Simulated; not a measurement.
# MgSnNi2, PBE: a self-consistent calculation at fixed positions

Program: an electronic-structure code (development build), plane waves with its own PAW datasets. The cell matches entry 1522736 of the Crystallography Open Database, at 1.028 times its volume per atom.

## Input

Lengths are in Å, energies in eV and positions fractional. Keys for the starting density, mixing and convergence are left out.

```yaml
crystal:
  lattice:
    - [0.0, 3.076624, 3.076624]
    - [3.076624, 0.0, 3.076624]
    - [3.076624, 3.076624, 0.0]
  atoms:
    - { symbol: Mg, position: [0.5, 0.5, 0.5] }
    - { symbol: Sn, position: [0.0, 0.0, 0.0] }
    - { symbol: Ni, position: [0.25, 0.25, 0.25], spin: 2, spin_axis: [0.71031, 0.22758, -0.66608] }
    - { symbol: Ni, position: [0.75, 0.75, 0.75], spin: 2, spin_axis: [0.64084, 0.16018, -0.75078] }
kpoints:
  mp_grid: { grid: [5, 5, 5], shift: [0.0, 0.0, 0.0] }
magnetization:
  noncollinear: true
  spin_orbit: false
scf:
  occupations: { method: fermi_dirac }
hamiltonian:
  pseudopotentials: { kind: paw }
  xc: pbe
basis:
  ecutwfc: 420
```

## Result

- Free energy: -19628.5394 eV per cell, -4907.1349 eV per atom (its zero depends on the PAW datasets)
- Energy extrapolated to zero smearing: -19628.5023 eV per cell
- Valence electrons: 60
- k-points at the start of the run: 10
- Spin: spinor wavefunctions, with every site's spin moment under 0.01 μB

Electrons near each atom are the smooth valence density's integral over a sphere (radii in Å: Mg 1.40, Sn 1.40, Ni 1.38). The spheres may overlap, only waves up to 11 Å⁻¹ are summed, and the values aren't ionic charges.

| Atom | Electrons |
|---|---|
| Mg 1 | 9.18 |
| Sn 2 | 12.39 |
| Ni 3 | 17.74 |
| Ni 4 | 17.74 |

Long-wave Fourier components of the smooth valence density, as its integral over the cell times exp(-iG·r), in electrons:

| h k l | d, Å | Re | Im |
|---|---|---|---|
| 0 0 1 | 3.553 | 1.65 | 0.00 |
| 0 1 0 | 3.553 | 1.65 | 0.00 |
| 1 0 0 | 3.553 | 1.65 | 0.00 |
| 1 1 1 | 3.553 | 1.65 | 0.00 |
| 0 1 1 | 3.077 | -12.1 | 0.00 |
| 1 0 1 | 3.077 | -12.1 | 0.00 |
| 1 1 0 | 3.077 | -12.1 | 0.00 |
| 0 1 -1 | 2.175 | 34.2 | 0.00 |
| 1 0 -1 | 2.175 | 34.2 | 0.00 |
| 1 1 2 | 2.175 | 34.2 | 0.00 |
| 1 2 1 | 2.175 | 34.2 | 0.00 |
| 1 -1 0 | 2.175 | 34.2 | 0.00 |
| 2 1 1 | 2.175 | 34.2 | 0.00 |
| 0 1 2 | 1.855 | -0.78 | 0.00 |

This state isn't known to be the ground state.
